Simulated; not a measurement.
# Zr6Ga4, PBE: a self-consistent calculation at fixed positions

Program: an electronic-structure code (development build), plane waves with its own PAW datasets. The cell matches entry 1522710 of the Crystallography Open Database, at 1.018 times its volume per atom.

## Input

Lengths are in Å, energies in eV and positions fractional. Keys for the starting density, mixing and convergence are left out.

```yaml
crystal:
  lattice:
    - [7.39284, 0.0, 0.0]
    - [0.0, 7.39284, 0.0]
    - [0.0, 0.0, 3.714024]
  atoms:
    - { symbol: Zr, position: [0.0, 0.0, 0.0] }
    - { symbol: Zr, position: [0.5, 0.5, 0.0] }
    - { symbol: Zr, position: [0.18, 0.68, 0.5] }
    - { symbol: Zr, position: [0.32, 0.18, 0.5] }
    - { symbol: Zr, position: [0.82, 0.32, 0.5] }
    - { symbol: Zr, position: [0.68, 0.82, 0.5] }
    - { symbol: Ga, position: [0.38, 0.88, 0.0] }
    - { symbol: Ga, position: [0.12, 0.38, 0.0] }
    - { symbol: Ga, position: [0.62, 0.12, 0.0] }
    - { symbol: Ga, position: [0.88, 0.62, 0.0] }
kpoints:
  mp_grid: { grid: [3, 3, 5], shift: [0.5, 0.5, 0.0] }
magnetization:
  spin_polarized: false
scf:
  occupations: { method: fermi_dirac }
  lower_state_search: "off"
hamiltonian:
  pseudopotentials: { kind: paw }
  xc: pbe
basis:
  ecutwfc: 420
```

## Result

- Free energy: -40240.7313 eV per cell, -4024.0731 eV per atom (its zero depends on the PAW datasets)
- Energy extrapolated to zero smearing: -40240.5507 eV per cell
- Valence electrons: 124
- k-points at the start of the run: 9
- Spin: not polarised

Electrons near each atom are the smooth valence density's integral over a sphere (radii in Å: Zr 1.40, Ga 1.40). The spheres may overlap, only waves up to 11 Å⁻¹ are summed, and the values aren't ionic charges.

| Atom | Electrons |
|---|---|
| Zr 1 | 9.92 |
| Zr 2 | 9.92 |
| Zr 3 | 9.95 |
| Zr 4 | 9.95 |
| Zr 5 | 9.95 |
| Zr 6 | 9.95 |
| Ga 7 | 12.37 |
| Ga 8 | 12.37 |
| Ga 9 | 12.37 |
| Ga 10 | 12.37 |

Long-wave Fourier components of the smooth valence density, as its integral over the cell times exp(-iG·r), in electrons:

| h k l | d, Å | Re | Im |
|---|---|---|---|
| 1 1 0 | 5.228 | -12.4 | 0.00 |
| 1 -1 0 | 5.228 | -12.4 | 0.00 |
| 0 0 1 | 3.714 | 25.9 | 0.00 |
| 0 2 0 | 3.696 | -1.57 | 0.00 |
| 2 0 0 | 3.696 | -1.57 | 0.00 |
| 1 2 0 | 3.306 | 7.98 | 0.00 |
| 1 -2 0 | 3.306 | -7.98 | 0.00 |
| 2 1 0 | 3.306 | -7.98 | 0.00 |
| 2 -1 0 | 3.306 | 7.98 | 0.00 |
| 1 1 1 | 3.028 | -3.24 | 0.00 |
| 1 1 -1 | 3.028 | -3.24 | 0.00 |
| 1 -1 1 | 3.028 | -3.24 | 0.00 |
| 1 -1 -1 | 3.028 | -3.24 | 0.00 |
| 0 2 1 | 2.620 | 24.4 | 0.00 |

This state isn't known to be the ground state.
